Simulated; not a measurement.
# O3Se2Ru2La2, r2SCAN: a self-consistent calculation at fixed positions

Program: an electronic-structure code (development build), plane waves with its own PAW datasets. The cell is a known structure type with other elements put in, at an estimated volume. It was generated, and needn't be a real material.

## Input

Lengths are in Å, energies in eV and positions fractional. Keys for the starting density, mixing and convergence are left out.

```yaml
crystal:
  lattice:
    - [0.0, 4.117277, 0.0]
    - [4.117337, 0.0, 0.0]
    - [2.058669, 2.058638, -9.3173]
  atoms:
    - { symbol: O, position: [0.25, 0.75, 0.5] }
    - { symbol: O, position: [0.75, 0.25, 0.5] }
    - { symbol: O, position: [0.5, 0.5, 0.0] }
    - { symbol: Se, position: [0.09533, 0.09533, 0.80934] }
    - { symbol: Se, position: [0.90467, 0.90467, 0.19066] }
    - { symbol: Ru, position: [0.0, 0.5, 0.0] }
    - { symbol: Ru, position: [0.5, 0.0, 0.0] }
    - { symbol: La, position: [0.6837, 0.6837, 0.6326] }
    - { symbol: La, position: [0.3163, 0.3163, 0.3674] }
kpoints:
  mp_grid: { grid: [5, 5, 2], shift: [0.5, 0.5, 0.5] }
magnetization:
  spin_polarized: false
scf:
  occupations: { method: fermi_dirac }
  lower_state_search: "off"
hamiltonian:
  pseudopotentials: { kind: paw }
  xc: r2scan
basis:
  ecutwfc: 500
```

## Result

- Free energy: -36982.0173 eV per cell, -4109.1130 eV per atom (its zero depends on the PAW datasets)
- Energy extrapolated to zero smearing: -36981.9016 eV per cell
- Valence electrons: 104
- k-points at the start of the run: 25
- Spin: not polarised

Electrons near each atom are the smooth valence density's integral over a sphere (radii in Å: O 0.95, Se 1.40, Ru 1.40, La 1.40). The spheres may overlap, only waves up to 11 Å⁻¹ are summed, and the values aren't ionic charges.

| Atom | Electrons |
|---|---|
| O 1 | 5.73 |
| O 2 | 5.73 |
| O 3 | 5.75 |
| Se 4 | 15.13 |
| Se 5 | 15.13 |
| Ru 6 | 15.18 |
| Ru 7 | 15.18 |
| La 8 | 8.20 |
| La 9 | 8.20 |

Long-wave Fourier components of the smooth valence density, as its integral over the cell times exp(-iG·r), in electrons:

| h k l | d, Å | Re | Im |
|---|---|---|---|
| 0 0 1 | 9.317 | 22.4 | 0.00 |
| 0 0 2 | 4.659 | 20.7 | 0.00 |
| 0 1 0 | 4.020 | 11.2 | 0.00 |
| 0 1 1 | 4.020 | 11.2 | 0.00 |
| 1 0 1 | 4.020 | 11.2 | 0.00 |
| 1 0 0 | 4.020 | 11.2 | 0.00 |
| 0 1 -1 | 3.432 | -0.76 | 0.00 |
| 0 1 2 | 3.432 | -0.76 | 0.00 |
| 1 0 2 | 3.432 | -0.76 | 0.00 |
| 1 0 -1 | 3.432 | -0.76 | 0.00 |
| 0 0 3 | 3.106 | 1.58 | 0.00 |
| 1 1 1 | 2.911 | 5.43 | 0.00 |
| 1 -1 0 | 2.911 | 5.43 | 0.00 |
| 1 1 0 | 2.779 | -2.30 | 0.00 |

This state isn't known to be the ground state.
